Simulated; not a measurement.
# MoO6CoSr, PBE: a self-consistent calculation at fixed positions

Program: an electronic-structure code (development build), plane waves with its own PAW datasets. The cell is a crystal's, with a point defect. It was generated, and needn't be a real material.

## Input

Lengths are in Å, energies in eV and positions fractional. Keys for the starting density, mixing and convergence are left out.

```yaml
crystal:
  lattice:
    - [-0.04402, 3.979935, 4.041516]
    - [4.005169, 0.022486, 3.97501]
    - [4.059544, 3.967805, -0.031889]
  atoms:
    - { symbol: Mo, position: [0.989987, 0.959715, 0.014868] }
    - { symbol: O, position: [0.783225, 0.272455, 0.203823] }
    - { symbol: O, position: [0.253635, 0.758797, 0.248922] }
    - { symbol: O, position: [0.259578, 0.736081, 0.72063] }
    - { symbol: O, position: [0.719078, 0.216622, 0.808615] }
    - { symbol: O, position: [0.244911, 0.233063, 0.743367] }
    - { symbol: O, position: [0.80203, 0.729457, 0.242498] }
    - { symbol: Co, position: [0.486806, 0.475652, 0.5485] }
    - { symbol: Sr, position: [0.278525, 0.234351, 0.264005] }
kpoints:
  mp_grid: { grid: [4, 4, 4], shift: [0.0, 0.5, 0.5] }
magnetization:
  spin_polarized: false
scf:
  occupations: { method: fermi_dirac, width: 0.021 }
  lower_state_search: "off"
hamiltonian:
  pseudopotentials: { kind: paw }
  xc: pbe
basis:
  ecutwfc: 420
```

## Result

- Free energy: -17029.4784 eV per cell, -1892.1643 eV per atom (its zero depends on the PAW datasets)
- Energy extrapolated to zero smearing: -17029.4692 eV per cell
- Valence electrons: 77
- k-points at the start of the run: 32
- Spin: not polarised

Electrons near each atom are the smooth valence density's integral over a sphere (radii in Å: Mo 1.40, O 0.95, Co 1.39, Sr 1.40). The spheres may overlap, only waves up to 11 Å⁻¹ are summed, and the values aren't ionic charges.

| Atom | Electrons |
|---|---|
| Mo 1 | 13.60 |
| O 2 | 5.50 |
| O 3 | 5.57 |
| O 4 | 5.63 |
| O 5 | 5.66 |
| O 6 | 5.53 |
| O 7 | 5.78 |
| Co 8 | 16.97 |
| Sr 9 | 7.99 |

Long-wave Fourier components of the smooth valence density, as its integral over the cell times exp(-iG·r), in electrons:

| h k l | d, Å | Re | Im |
|---|---|---|---|
| 1 0 0 | 4.681 | -3.88 | -7.73 |
| 0 0 1 | 4.661 | -1.59 | -3.53 |
| 1 1 1 | 4.614 | -3.57 | 9.62 |
| 0 1 0 | 4.579 | -3.67 | -6.20 |
| 0 1 1 | 4.053 | 27.2 | -2.24 |
| 1 1 0 | 4.023 | 26.1 | 7.02 |
| 1 0 1 | 3.962 | 26.8 | -0.71 |
| 1 0 -1 | 2.891 | 14.3 | 12.4 |
| 1 1 2 | 2.837 | 14.3 | -5.06 |
| 2 1 1 | 2.836 | 14.8 | 0.72 |
| 1 -1 0 | 2.830 | 14.0 | -4.70 |
| 1 2 1 | 2.821 | 14.2 | 2.93 |
| 0 1 -1 | 2.811 | 13.3 | 3.67 |
| 1 -1 -1 | 2.454 | -4.07 | -0.25 |

This state isn't known to be the ground state.
